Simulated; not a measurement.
# Si4N4O2, PBE: a self-consistent calculation at fixed positions

Program: an electronic-structure code (development build), plane waves with its own PAW datasets. The cell is a slab in vacuum. It was generated, and needn't be a real material.

## Input

Lengths are in Å, energies in eV and positions fractional. Keys for the starting density, mixing and convergence are left out.

```yaml
crystal:
  lattice:
    - [5.152465, 0.0, 0.0]
    - [0.092703, 4.828083, 0.0]
    - [0.0, 0.0, 13.589319]
  atoms:
    - { symbol: Si, position: [0.40784, 0.685098, 0.279339] }
    - { symbol: Si, position: [0.04411, 0.206814, 0.056648] }
    - { symbol: Si, position: [0.891945, 0.712603, 0.163471] }
    - { symbol: Si, position: [0.567125, 0.196084, 0.175838] }
    - { symbol: "N", position: [0.46812, 0.372631, 0.284079] }
    - { symbol: "N", position: [0.948742, 0.892382, 0.05382] }
    - { symbol: "N", position: [0.819749, 0.35286, 0.132961] }
    - { symbol: "N", position: [0.620596, 0.877766, 0.203346] }
    - { symbol: O, position: [0.108162, 0.787195, 0.235634] }
    - { symbol: O, position: [0.331508, 0.274928, 0.103796] }
kpoints:
  mp_grid: { grid: [4, 4, 1], shift: [0.5, 0.0, 0.0] }
magnetization:
  spin_polarized: false
scf:
  occupations: { method: fermi_dirac }
  lower_state_search: "off"
hamiltonian:
  pseudopotentials: { kind: paw }
  xc: pbe
basis:
  ecutwfc: 420
```

## Result

- Free energy: -5216.0860 eV per cell, -521.6086 eV per atom (its zero depends on the PAW datasets)
- Energy extrapolated to zero smearing: -5216.0820 eV per cell
- Valence electrons: 48
- k-points at the start of the run: 8
- Spin: not polarised

Electrons near each atom are the smooth valence density's integral over a sphere (radii in Å: Si 1.40, N 1.02, O 0.95). The spheres may overlap, only waves up to 11 Å⁻¹ are summed, and the values aren't ionic charges.

| Atom | Electrons |
|---|---|
| Si 1 | 5.38 |
| Si 2 | 5.59 |
| Si 3 | 6.34 |
| Si 4 | 6.79 |
| N 5 | 5.18 |
| N 6 | 5.12 |
| N 7 | 5.36 |
| N 8 | 5.42 |
| O 9 | 5.96 |
| O 10 | 5.95 |

Long-wave Fourier components of the smooth valence density, as its integral over the cell times exp(-iG·r), in electrons:

| h k l | d, Å | Re | Im |
|---|---|---|---|
| 0 0 1 | 13.589 | 20.0 | -35.8 |
| 0 0 2 | 6.795 | -12.8 | -20.8 |
| 1 0 0 | 5.152 | 0.01 | 0.17 |
| 0 1 0 | 4.828 | 1.27 | -1.02 |
| 1 0 1 | 4.817 | 5.61 | 5.18 |
| 1 0 -1 | 4.817 | 5.86 | -1.50 |
| 0 1 1 | 4.550 | 4.35 | -3.04 |
| 0 1 -1 | 4.550 | 2.33 | -4.11 |
| 0 0 3 | 4.530 | -7.38 | 0.35 |
| 1 0 2 | 4.105 | 10.7 | -3.47 |
| 1 0 -2 | 4.105 | 4.46 | 4.88 |
| 0 1 2 | 3.936 | -1.62 | -8.31 |
| 0 1 -2 | 3.936 | 6.59 | -3.19 |
| 1 1 0 | 3.557 | 2.58 | 9.54 |

This state isn't known to be the ground state.
